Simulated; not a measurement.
# F4Cu8, r2SCAN +U: a self-consistent calculation at fixed positions

Program: an electronic-structure code (development build), plane waves with its own PAW datasets. The cell is a known structure type with other elements put in, at an estimated volume. It was generated, and needn't be a real material.

## Input

Lengths are in Å, energies in eV and positions fractional. Keys for the starting density, mixing and convergence are left out.

```yaml
crystal:
  lattice:
    - [4.35866375, 4.35866375, 0.0]
    - [0.0, 4.35866375, 4.35866375]
    - [4.35866375, 0.0, 4.35866375]
  atoms:
    - { symbol: F, position: [0.0, 0.0, 0.0] }
    - { symbol: F, position: [0.5, 0.5, 0.5] }
    - { symbol: F, position: [0.25, 0.25, 0.25] }
    - { symbol: F, position: [0.75, 0.75, 0.75] }
    - { symbol: Cu, position: [0.125, 0.125, 0.125], spin: 1.0 }
    - { symbol: Cu, position: [0.625, 0.625, 0.625], spin: 1.0 }
    - { symbol: Cu, position: [0.125, 0.625, 0.125], spin: 1.0 }
    - { symbol: Cu, position: [0.625, 0.125, 0.625], spin: 1.0 }
    - { symbol: Cu, position: [0.125, 0.625, 0.625], spin: 1.0 }
    - { symbol: Cu, position: [0.625, 0.125, 0.125], spin: 1.0 }
    - { symbol: Cu, position: [0.125, 0.125, 0.625], spin: 1.0 }
    - { symbol: Cu, position: [0.625, 0.625, 0.125], spin: 1.0 }
kpoints:
  mp_grid: { grid: [4, 4, 4], shift: [0.0, 0.0, 0.0] }
magnetization:
  spin_polarized: true
scf:
  occupations: { method: fermi_dirac }
  lower_state_search: "off"
hamiltonian:
  pseudopotentials: { kind: paw }
  xc: r2scan
  hubbard:
    projectors: all-electron-ortho-atomic
    sites: [{ species: Cu, l: d, u_eff: 3.74 }]
basis:
  ecutwfc: 500
```

## Result

- Free energy: -56274.9170 eV per cell, -4689.5764 eV per atom (its zero depends on the PAW datasets)
- Energy extrapolated to zero smearing: -56274.8655 eV per cell
- Valence electrons: 180
- k-points at the start of the run: 8
- Spin: collinear, with every site's spin moment under 0.01 μB

Electrons near each atom are the smooth valence density's integral over a sphere (radii in Å: F 0.96, Cu 1.40). The spheres may overlap, only waves up to 11 Å⁻¹ are summed, and the values aren't ionic charges.

| Atom | Electrons |
|---|---|
| F 1 | 6.84 |
| F 2 | 6.84 |
| F 3 | 6.84 |
| F 4 | 6.84 |
| Cu 5 | 18.71 |
| Cu 6 | 18.71 |
| Cu 7 | 18.71 |
| Cu 8 | 18.71 |
| Cu 9 | 18.71 |
| Cu 10 | 18.71 |
| Cu 11 | 18.71 |
| Cu 12 | 18.71 |

Long-wave Fourier components of the smooth valence density, as its integral over the cell times exp(-iG·r), in electrons:

| h k l | d, Å | Re | Im |
|---|---|---|---|
| 0 1 -1 | 3.082 | 21.7 | 0.00 |
| 1 0 -1 | 3.082 | 21.7 | 0.00 |
| 1 1 2 | 3.082 | 21.7 | 0.00 |
| 1 2 1 | 3.082 | 21.7 | 0.00 |
| 1 -1 0 | 3.082 | 21.7 | 0.00 |
| 2 1 1 | 3.082 | 21.7 | 0.00 |
| 0 0 2 | 2.517 | 0.00 | -107 |
| 0 2 0 | 2.517 | 0.00 | -107 |
| 2 0 0 | 2.517 | 0.00 | -107 |
| 2 2 2 | 2.517 | 0.00 | 107 |
| 0 2 2 | 2.179 | -80.7 | 0.00 |
| 2 0 2 | 2.179 | -80.7 | 0.00 |
| 2 2 0 | 2.179 | -80.7 | 0.00 |
| 0 1 3 | 1.779 | 13.9 | 0.00 |

This state isn't known to be the ground state.
